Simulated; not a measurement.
# OLiMgPd, a composed functional: a self-consistent calculation at fixed positions

Program: an electronic-structure code (development build), plane waves with its own PAW datasets. The cell is a known structure type with other elements put in, then strained and with its atoms displaced. It was generated, and needn't be a real material.

## Input

Lengths are in Å, energies in eV and positions fractional. Keys for the starting density, mixing and convergence are left out.

```yaml
crystal:
  lattice:
    - [-0.000248, 2.932054, 2.933753]
    - [2.932359, -0.000472, 2.933978]
    - [2.931027, 2.930947, 0.000859]
  atoms:
    - { symbol: O, position: [0.034731, 0.888193, 0.979721] }
    - { symbol: Li, position: [0.736657, 0.671766, 0.827142] }
    - { symbol: Mg, position: [0.511206, 0.501551, 0.516914] }
    - { symbol: Pd, position: [0.259328, 0.273386, 0.211808] }
kpoints:
  mp_grid: { grid: [3, 3, 3], shift: [0, 0, 0] }
magnetization:
  spin_polarized: false
scf:
  occupations: { method: fermi_dirac }
hamiltonian:
  pseudopotentials: { kind: paw }
  xc:
    exchange: pbe
    correlation: pbe
    exx: { coeff: 0.141, omega: 0.145 }
basis:
  ecutwfc: 420
```

## Result

The hybrid ran on the mesh above. Its free energy and density were then corrected to a 5×5×5 mesh, by adding the change that a PBE run showed between the two meshes.

- Free energy: -9668.6647 eV per cell, -2417.1662 eV per atom (its zero depends on the PAW datasets)
- Valence electrons: 37
- k-points at the start of the run: 14
- Spin: not polarised

Electrons near each atom are the smooth valence density's integral over a sphere (radii in Å: O 0.95, Li 1.40, Mg 1.40, Pd 1.40). The spheres may overlap, only waves up to 11 Å⁻¹ are summed, and the values aren't ionic charges.

| Atom | Electrons |
|---|---|
| O 1 | 5.48 |
| Li 2 | 2.93 |
| Mg 3 | 9.29 |
| Pd 4 | 17.52 |

Long-wave Fourier components of the smooth valence density, as its integral over the cell times exp(-iG·r), in electrons:

| h k l | d, Å | Re | Im |
|---|---|---|---|
| 0 1 0 | 3.387 | -6.59 | -7.80 |
| 1 0 0 | 3.386 | -3.69 | -11.3 |
| 1 1 1 | 3.386 | -3.68 | 14.9 |
| 0 0 1 | 3.385 | 1.34 | -9.27 |
| 1 1 0 | 2.933 | -1.86 | 2.83 |
| 0 1 1 | 2.932 | -3.32 | 1.33 |
| 1 0 1 | 2.932 | -1.69 | -2.98 |
| 1 2 1 | 2.074 | 15.7 | 1.75 |
| 2 1 1 | 2.074 | 17.8 | -0.26 |
| 1 -1 0 | 2.074 | 17.0 | -2.71 |
| 0 1 -1 | 2.073 | 16.6 | 0.50 |
| 1 0 -1 | 2.073 | 17.5 | -2.31 |
| 1 1 2 | 2.072 | 16.8 | 1.88 |
| 2 2 1 | 1.769 | -5.85 | -1.36 |

This state isn't known to be the ground state.
